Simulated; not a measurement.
# Si4Sm2Co2, r2SCAN +U: a self-consistent calculation at fixed positions

Program: an electronic-structure code (development build), plane waves with its own PAW datasets. The cell is a known structure type with other elements put in, then strained and with its atoms displaced. It was generated, and needn't be a real material.

## Input

Lengths are in Å, energies in eV and positions fractional. Keys for the starting density, mixing and convergence are left out.

```yaml
crystal:
  lattice:
    - [4.162305, 0.021009, -0.007832]
    - [2.038828, -8.508709, 0.152628]
    - [0.007698, 0.076378, -4.02651]
  atoms:
    - { symbol: Si, position: [0.255971, 0.481635, 0.296595] }
    - { symbol: Si, position: [0.770609, 0.528276, 0.782841] }
    - { symbol: Sm, position: [0.074241, 0.787089, 0.784465] }
    - { symbol: Sm, position: [0.872549, 0.216538, 0.210167] }
    - { symbol: Si, position: [0.447004, 0.095496, 0.738388] }
    - { symbol: Si, position: [0.534506, 0.883771, 0.267797] }
    - { symbol: Co, position: [0.675501, 0.632426, 0.262636] }
    - { symbol: Co, position: [0.309358, 0.367882, 0.735809] }
kpoints:
  mp_grid: { grid: [5, 2, 5], shift: [0.5, 0.0, 0.5] }
magnetization:
  spin_polarized: false
scf:
  occupations: { method: fermi_dirac }
hamiltonian:
  pseudopotentials: { kind: paw }
  xc: r2scan
  hubbard:
    projectors: all-electron-ortho-atomic
    sites: [{ species: Co, l: d, u_eff: 3.81 }]
basis:
  ecutwfc: 500
```

## Result

- Free energy: -29323.8991 eV per cell, -3665.4874 eV per atom (its zero depends on the PAW datasets)
- Energy extrapolated to zero smearing: -29323.7103 eV per cell
- Valence electrons: 82
- k-points at the start of the run: 26
- Spin: not polarised

Electrons near each atom are the smooth valence density's integral over a sphere (radii in Å: Si 1.40, Sm 1.40, Co 1.39). The spheres may overlap, only waves up to 11 Å⁻¹ are summed, and the values aren't ionic charges.

| Atom | Electrons |
|---|---|
| Si 1 | 3.76 |
| Si 2 | 3.73 |
| Sm 3 | 13.73 |
| Sm 4 | 13.69 |
| Si 5 | 3.33 |
| Si 6 | 3.47 |
| Co 7 | 17.43 |
| Co 8 | 17.27 |

Eigenvalues of the Hubbard occupation matrices (for one spin):

- Co 7 3d: 0.74 0.80 0.83 0.84 0.87
- Co 8 3d: 0.72 0.77 0.85 0.85 0.88

Long-wave Fourier components of the smooth valence density, as its integral over the cell times exp(-iG·r), in electrons:

| h k l | d, Å | Re | Im |
|---|---|---|---|
| 0 1 0 | 8.514 | -17.0 | 0.52 |
| 0 2 0 | 4.257 | -18.2 | 0.34 |
| 1 0 0 | 4.052 | 2.09 | 2.17 |
| 1 1 0 | 4.034 | 0.45 | 1.69 |
| 0 0 1 | 4.024 | 2.11 | 0.13 |
| 0 1 -1 | 3.692 | -0.14 | -0.53 |
| 0 1 1 | 3.587 | 5.30 | 0.21 |
| 1 -1 0 | 3.373 | 16.6 | -0.12 |
| 1 2 0 | 3.341 | 16.1 | -0.54 |
| 0 2 -1 | 2.981 | 26.1 | -0.87 |
| 1 0 1 | 2.873 | 34.7 | 4.31 |
| 0 2 1 | 2.872 | -32.6 | 0.02 |
| 1 1 -1 | 2.857 | 35.7 | 2.67 |
| 1 1 1 | 2.841 | -28.0 | -3.21 |

This state isn't known to be the ground state.
